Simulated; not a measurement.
# PrMo2O10, r2SCAN: a self-consistent calculation at fixed positions

Program: an electronic-structure code (development build), plane waves with its own PAW datasets. The system is an isolated atom, molecule or cluster in a periodic box.

## Input

Lengths are in Å, energies in eV and positions fractional. Keys for the starting density, mixing and convergence are left out.

```yaml
crystal:
  lattice:
    - [13.241865, 0.0, 0.0]
    - [0.0, 13.721366, 0.0]
    - [0.0, 0.0, 11.337993]
  atoms:
    - { symbol: Pr, position: [0.611199844, 0.588703139, 0.375474483], spin: 2 }
    - { symbol: Mo, position: [0.608929565, 0.393712375, 0.550805725], spin: 2 }
    - { symbol: O, position: [0.529953272, 0.423757159, 0.416130501] }
    - { symbol: O, position: [0.731444938, 0.427790613, 0.474704694] }
    - { symbol: O, position: [0.584714338, 0.525334404, 0.596784733] }
    - { symbol: O, position: [0.489445881, 0.357348317, 0.627570124] }
    - { symbol: O, position: [0.631507958, 0.259170251, 0.508682427] }
    - { symbol: O, position: [0.689865032, 0.362095496, 0.686349265] }
    - { symbol: O, position: [0.511545208, 0.740829749, 0.313650735] }
    - { symbol: Mo, position: [0.387926907, 0.704604573, 0.393217937], spin: 2 }
    - { symbol: O, position: [0.414053446, 0.574886485, 0.344382286] }
    - { symbol: O, position: [0.469482724, 0.677498771, 0.527614774] }
    - { symbol: O, position: [0.268555062, 0.670208515, 0.467544642] }
kpoints:
  mp_grid: { grid: [1, 1, 1], shift: [0.0, 0.0, 0.0] }
magnetization:
  spin_polarized: true
scf:
  occupations: { method: fermi_dirac }
hamiltonian:
  pseudopotentials: { kind: paw }
  xc: r2scan
basis:
  ecutwfc: 500
```

## Result

- Free energy: -22553.1083 eV per cell, -1734.8545 eV per atom (its zero depends on the PAW datasets)
- Energy extrapolated to zero smearing: -22553.0109 eV per cell
- Valence electrons: 101
- k-points at the start of the run: 1
- Spin: collinear
- Total spin moment of the cell: about -3.0 μB

Electrons near each atom are the smooth valence density's integral over a sphere (radii in Å: Pr 1.40, Mo 1.40, O 0.95). The spheres may overlap, only waves up to 11 Å⁻¹ are summed, and the values aren't ionic charges. The spin moments are the program's own, from other spheres that don't overlap.

| Atom | Electrons | Spin moment, μB |
|---|---|---|
| Pr 1 | 10.20 | 2.11 |
| Mo 2 | 13.90 | 0.28 |
| O 3 | 5.56 | -0.41 |
| O 4 | 5.53 | -0.49 |
| O 5 | 5.50 | -0.65 |
| O 6 | 5.43 | -0.82 |
| O 7 | 5.36 | -1.04 |
| O 8 | 5.39 | -0.95 |
| O 9 | 5.59 | -0.21 |
| Mo 10 | 13.24 | 0.11 |
| O 11 | 5.53 | -0.20 |
| O 12 | 5.48 | -0.39 |
| O 13 | 5.53 | -0.06 |

Long-wave Fourier components of the smooth valence density, as its integral over the cell times exp(-iG·r), in electrons:

| h k l | d, Å | Re | Im |
|---|---|---|---|
| 0 1 0 | 13.721 | -60.2 | 10.3 |
| 1 0 0 | 13.242 | -71.2 | 17.2 |
| 0 0 1 | 11.338 | -76.7 | -13.0 |
| 1 1 0 | 9.528 | 68.8 | -26.0 |
| 1 -1 0 | 9.528 | 14.6 | -7.15 |
| 0 1 1 | 8.740 | 73.3 | -0.90 |
| 0 1 -1 | 8.740 | 19.2 | -9.76 |
| 1 0 1 | 8.612 | 42.0 | -1.75 |
| 1 0 -1 | 8.612 | 63.7 | -24.4 |
| 1 1 1 | 7.295 | -68.6 | 14.0 |
| 1 1 -1 | 7.295 | -39.8 | 20.1 |
| 1 -1 1 | 7.295 | 16.3 | 4.63 |
| 1 -1 -1 | 7.295 | -34.3 | 13.4 |
| 0 2 0 | 6.861 | -7.10 | 0.51 |

This state isn't known to be the ground state.
